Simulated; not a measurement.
# O2S2La2Cu2, r2SCAN with spin-orbit coupling: a self-consistent calculation at fixed positions

Program: an electronic-structure code (development build), plane waves with its own PAW datasets. The cell is strained, with displaced atoms. It was generated, and needn't be a real material.

## Input

Lengths are in Å, energies in eV and positions fractional. Keys for the starting density, mixing and convergence are left out.

```yaml
crystal:
  lattice:
    - [3.960948, 0.034292, -0.046115]
    - [0.034292, 4.154774, 0.046814]
    - [-0.098288, 0.099777, 8.469901]
  atoms:
    - { symbol: O, position: [0.266137, 0.725107, 0.999803] }
    - { symbol: O, position: [0.750474, 0.253847, 0.007381] }
    - { symbol: S, position: [0.258911, 0.250705, 0.660736] }
    - { symbol: S, position: [0.744944, 0.742459, 0.327172] }
    - { symbol: La, position: [0.257859, 0.24679, 0.146571] }
    - { symbol: La, position: [0.760715, 0.753718, 0.843383] }
    - { symbol: Cu, position: [0.248986, 0.760306, 0.501189], spin: 1, spin_axis: [-0.0116, 0.01178, 0.99986] }
    - { symbol: Cu, position: [0.732157, 0.252678, 0.507871], spin: 1, spin_axis: [-0.0116, 0.01178, 0.99986] }
kpoints:
  mp_grid: { grid: [5, 4, 2], shift: [0.0, 0.0, 0.0] }
magnetization:
  noncollinear: true
  spin_orbit: true
scf:
  occupations: { method: fermi_dirac }
hamiltonian:
  pseudopotentials: { kind: paw_fr }
  xc: r2scan
basis:
  ecutwfc: 500
```

## Result

- Free energy: -28721.1071 eV per cell, -3590.1384 eV per atom (its zero depends on the PAW datasets)
- Energy extrapolated to zero smearing: -28721.1071 eV per cell
- Valence electrons: 84
- k-points at the start of the run: 40
- Spin: spinor wavefunctions, with every site's spin moment under 0.01 μB

Electrons near each atom are the smooth valence density's integral over a sphere (radii in Å: O 0.95, S 1.32, La 1.40, Cu 1.40). The spheres may overlap, only waves up to 11 Å⁻¹ are summed, and the values aren't ionic charges.

| Atom | Electrons |
|---|---|
| O 1 | 5.73 |
| O 2 | 5.74 |
| S 3 | 5.46 |
| S 4 | 5.40 |
| La 5 | 8.28 |
| La 6 | 8.18 |
| Cu 7 | 18.46 |
| Cu 8 | 18.51 |

Long-wave Fourier components of the smooth valence density, as the integral over the cell of the density times exp(-iG·r), in electrons:

| h k l | d, Å | Re | Im |
|---|---|---|---|
| 0 0 1 | 8.466 | -19.3 | 0.87 |
| 0 0 2 | 4.233 | 35.4 | -2.95 |
| 0 1 0 | 4.154 | -0.10 | -0.10 |
| 1 0 0 | 3.960 | -2.47 | -0.08 |
| 0 1 1 | 3.764 | -3.74 | 0.03 |
| 0 1 -1 | 3.695 | 0.75 | -0.28 |
| 1 0 -1 | 3.620 | 4.32 | -0.29 |
| 1 0 1 | 3.555 | -1.54 | 0.40 |
| 0 1 2 | 3.000 | -14.0 | -0.87 |
| 0 1 -2 | 2.931 | 13.2 | -0.69 |
| 1 0 -2 | 2.926 | 8.06 | -1.56 |
| 1 1 0 | 2.891 | 25.1 | 1.06 |
| 1 0 2 | 2.858 | -11.3 | -0.28 |
| 1 -1 0 | 2.841 | -25.0 | -2.40 |

This state isn't known to be the ground state.
